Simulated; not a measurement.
# Au2YbSn2, PBE: a self-consistent calculation at fixed positions

Program: an electronic-structure code (development build), plane waves with its own PAW datasets. The cell is a known structure type with other elements put in, then strained and with its atoms displaced. It was generated, and needn't be a real material.

## Input

Lengths are in Å, energies in eV and positions fractional. Keys for the starting density, mixing and convergence are left out.

```yaml
crystal:
  lattice:
    - [0.017317, 4.700065, 0.013001]
    - [4.795479, 0.017317, 0.046039]
    - [2.352434, 2.343451, -5.573401]
  atoms:
    - { symbol: Au, position: [0.742467, 0.240393, 0.51096] }
    - { symbol: Au, position: [0.224915, 0.771811, 0.490126] }
    - { symbol: Yb, position: [0.026555, 0.001815, 0.000346] }
    - { symbol: Sn, position: [0.371928, 0.383024, 0.260755] }
    - { symbol: Sn, position: [0.617413, 0.598922, 0.755773] }
kpoints:
  mp_grid: { grid: [4, 4, 3], shift: [0.5, 0.0, 0.0] }
magnetization:
  spin_polarized: false
scf:
  occupations: { method: fermi_dirac }
  lower_state_search: "off"
hamiltonian:
  pseudopotentials: { kind: paw }
  xc: pbe
basis:
  ecutwfc: 420
```

## Result

- Free energy: -52143.9488 eV per cell, -10428.7898 eV per atom (its zero depends on the PAW datasets)
- Energy extrapolated to zero smearing: -52143.8803 eV per cell
- Valence electrons: 90
- k-points at the start of the run: 24
- Spin: not polarised

Electrons near each atom are the smooth valence density's integral over a sphere (radii in Å: Au 1.40, Yb 1.40, Sn 1.40). The spheres may overlap, only waves up to 11 Å⁻¹ are summed, and the values aren't ionic charges.

| Atom | Electrons |
|---|---|
| Au 1 | 17.89 |
| Au 2 | 17.88 |
| Yb 3 | 21.87 |
| Sn 4 | 12.36 |
| Sn 5 | 12.34 |

Long-wave Fourier components of the smooth valence density, as its integral over the cell times exp(-iG·r), in electrons:

| h k l | d, Å | Re | Im |
|---|---|---|---|
| 0 0 1 | 5.602 | -12.1 | 0.09 |
| 0 1 0 | 4.439 | 6.05 | -1.27 |
| 0 1 1 | 4.378 | 5.53 | -0.28 |
| 1 0 0 | 4.342 | 5.74 | -3.59 |
| 1 0 1 | 4.326 | 1.19 | -3.38 |
| 1 1 1 | 3.369 | 9.15 | -4.04 |
| 1 -1 0 | 3.344 | 9.78 | -6.69 |
| 0 1 -1 | 2.974 | 22.8 | 1.09 |
| 1 0 -1 | 2.932 | 27.4 | -1.68 |
| 0 1 2 | 2.919 | 28.0 | -0.82 |
| 1 0 2 | 2.916 | 31.8 | -3.17 |
| 1 1 0 | 2.909 | 40.5 | -1.23 |
| 1 -1 1 | 2.884 | 38.9 | 0.43 |
| 1 1 2 | 2.865 | 35.7 | -1.59 |

This state isn't known to be the ground state.
